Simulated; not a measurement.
# Cl8F8, r2SCAN: a self-consistent calculation at fixed positions

Program: an electronic-structure code (development build), plane waves with its own PAW datasets. The cell is a known structure type with other elements put in, then strained and with its atoms displaced. It was generated, and needn't be a real material.

## Input

Lengths are in Å, energies in eV and positions fractional. Keys for the starting density, mixing and convergence are left out.

```yaml
crystal:
  lattice:
    - [-8.334619, 0.007138, 2.364577]
    - [-0.09915, 0.05367, 4.369418]
    - [-0.02521, 10.562876, 2.305144]
  atoms:
    - { symbol: Cl, position: [0.54407, 0.404743, 0.678291] }
    - { symbol: Cl, position: [0.460958, 0.550585, 0.301557] }
    - { symbol: Cl, position: [0.960011, 0.163503, 0.192203] }
    - { symbol: Cl, position: [0.041645, 0.269452, 0.818719] }
    - { symbol: F, position: [0.461074, 0.080116, 0.815449] }
    - { symbol: F, position: [0.514583, 0.316089, 0.160669] }
    - { symbol: F, position: [0.044967, 0.798742, 0.322896] }
    - { symbol: F, position: [0.953541, 0.138011, 0.685223] }
    - { symbol: Cl, position: [0.754957, 0.856003, 0.976948] }
    - { symbol: Cl, position: [0.244733, 0.594107, 0.023635] }
    - { symbol: Cl, position: [0.747305, 0.85452, 0.467779] }
    - { symbol: Cl, position: [0.247412, 0.110205, 0.502332] }
    - { symbol: F, position: [0.639606, 0.721193, 0.881752] }
    - { symbol: F, position: [0.335059, 0.259206, 0.126901] }
    - { symbol: F, position: [0.828222, 0.680931, 0.345515] }
    - { symbol: F, position: [0.142896, 0.899717, 0.633665] }
kpoints:
  mp_grid: { grid: [2, 5, 2], shift: [0.0, 0.5, 0.0] }
magnetization:
  spin_polarized: false
scf:
  occupations: { method: gaussian, width: 0.0297 }
  lower_state_search: "off"
hamiltonian:
  pseudopotentials: { kind: paw }
  xc: r2scan
basis:
  ecutwfc: 500
```

## Result

- Free energy: -15119.8659 eV per cell, -944.9916 eV per atom (its zero depends on the PAW datasets)
- Energy extrapolated to zero smearing: -15119.8659 eV per cell
- Valence electrons: 112
- k-points at the start of the run: 12
- Spin: not polarised

Electrons near each atom are the smooth valence density's integral over a sphere (radii in Å: Cl 1.28, F 0.96). The spheres may overlap, only waves up to 11 Å⁻¹ are summed, and the values aren't ionic charges.

| Atom | Electrons |
|---|---|
| Cl 1 | 5.84 |
| Cl 2 | 5.90 |
| Cl 3 | 5.97 |
| Cl 4 | 5.90 |
| F 5 | 6.48 |
| F 6 | 6.54 |
| F 7 | 6.54 |
| F 8 | 6.52 |
| Cl 9 | 6.08 |
| Cl 10 | 6.38 |
| Cl 11 | 6.25 |
| Cl 12 | 5.99 |
| F 13 | 6.58 |
| F 14 | 6.73 |
| F 15 | 6.66 |
| F 16 | 6.56 |

Long-wave Fourier components of the smooth valence density, as its integral over the cell times exp(-iG·r), in electrons:

| h k l | d, Å | Re | Im |
|---|---|---|---|
| 0 0 1 | 10.534 | 2.11 | -1.89 |
| 1 0 0 | 8.279 | -0.31 | -0.80 |
| 1 0 -1 | 6.527 | -11.6 | -0.47 |
| 1 0 1 | 6.492 | -13.1 | -0.51 |
| 0 0 2 | 5.267 | -12.8 | 0.44 |
| 1 0 -2 | 4.455 | 14.9 | -1.61 |
| 1 0 2 | 4.433 | -19.3 | 0.20 |
| 1 1 1 | 4.201 | 9.04 | 5.32 |
| 1 1 0 | 4.165 | -0.52 | 5.70 |
| 2 0 0 | 4.139 | 10.3 | -0.39 |
| 0 1 1 | 4.115 | -2.15 | 5.29 |
| 0 1 0 | 4.077 | 8.41 | -1.18 |
| 2 0 -1 | 3.860 | -13.2 | -1.82 |
| 2 0 1 | 3.845 | 15.3 | 4.75 |

This state isn't known to be the ground state.
